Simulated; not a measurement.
# N3O6CdCs, PBE: a self-consistent calculation at fixed positions

Program: an electronic-structure code (development build), plane waves with its own PAW datasets. The cell is a crystal's, with a point defect. It was generated, and needn't be a real material.

## Input

Lengths are in Å, energies in eV and positions fractional. Keys for the starting density, mixing and convergence are left out.

```yaml
crystal:
  lattice:
    - [4.089909, 2.227647, 3.300252]
    - [-4.041392, 2.10786, 3.32567]
    - [-0.07948, -4.155951, 3.185303]
  atoms:
    - { symbol: "N", position: [0.048404, 0.096878, 0.479541] }
    - { symbol: O, position: [0.482892, 0.047469, 0.086023] }
    - { symbol: "N", position: [0.098151, 0.482303, 0.048505] }
    - { symbol: O, position: [0.875683, 0.004339, 0.611383] }
    - { symbol: O, position: [0.607585, 0.870968, 0.005835] }
    - { symbol: O, position: [0.004263, 0.609756, 0.869018] }
    - { symbol: Cd, position: [0.020413, 0.025923, 0.021191] }
    - { symbol: "N", position: [0.252367, 0.079899, 0.561511] }
    - { symbol: O, position: [0.573499, 0.24382, 0.07323] }
    - { symbol: O, position: [0.083743, 0.568156, 0.256057] }
    - { symbol: Cs, position: [0.545225, 0.554542, 0.564009] }
kpoints:
  mp_grid: { grid: [3, 3, 4], shift: [0.0, 0.0, 0.0] }
magnetization:
  spin_polarized: false
scf:
  occupations: { method: fermi_dirac }
  lower_state_search: "off"
hamiltonian:
  pseudopotentials: { kind: paw }
  xc: pbe
basis:
  ecutwfc: 420
```

## Result

- Free energy: -18468.1683 eV per cell, -1678.9244 eV per atom (its zero depends on the PAW datasets)
- Energy extrapolated to zero smearing: -18468.0979 eV per cell
- Valence electrons: 80
- k-points at the start of the run: 19
- Spin: not polarised

Electrons near each atom are the smooth valence density's integral over a sphere (radii in Å: N 1.02, O 0.95, Cd 1.40, Cs 1.40). The spheres may overlap, only waves up to 11 Å⁻¹ are summed, and the values aren't ionic charges.

| Atom | Electrons |
|---|---|
| N 1 | 5.90 |
| O 2 | 6.32 |
| N 3 | 6.02 |
| O 4 | 5.95 |
| O 5 | 5.78 |
| O 6 | 5.88 |
| Cd 7 | 18.50 |
| N 8 | 5.17 |
| O 9 | 6.06 |
| O 10 | 5.99 |
| Cs 11 | 6.70 |

Long-wave Fourier components of the smooth valence density, as its integral over the cell times exp(-iG·r), in electrons:

| h k l | d, Å | Re | Im |
|---|---|---|---|
| 1 0 0 | 5.703 | 18.5 | -2.46 |
| 0 1 0 | 5.625 | 19.8 | -3.24 |
| 0 0 1 | 5.220 | 21.1 | -3.24 |
| 1 -1 0 | 4.064 | 10.5 | 0.75 |
| 0 1 1 | 3.975 | 6.95 | 0.39 |
| 1 1 0 | 3.948 | 4.98 | 3.82 |
| 1 0 1 | 3.916 | 3.33 | 2.54 |
| 1 0 -1 | 3.788 | 11.1 | 0.45 |
| 0 1 -1 | 3.693 | 13.7 | -0.97 |
| 1 1 1 | 3.268 | -0.37 | 11.0 |
| 1 -1 -1 | 3.254 | -6.30 | -7.91 |
| 1 -1 1 | 3.162 | -6.30 | 6.45 |
| 1 1 -1 | 3.041 | -6.07 | 4.62 |
| 2 0 0 | 2.851 | 28.6 | -15.3 |

This state isn't known to be the ground state.
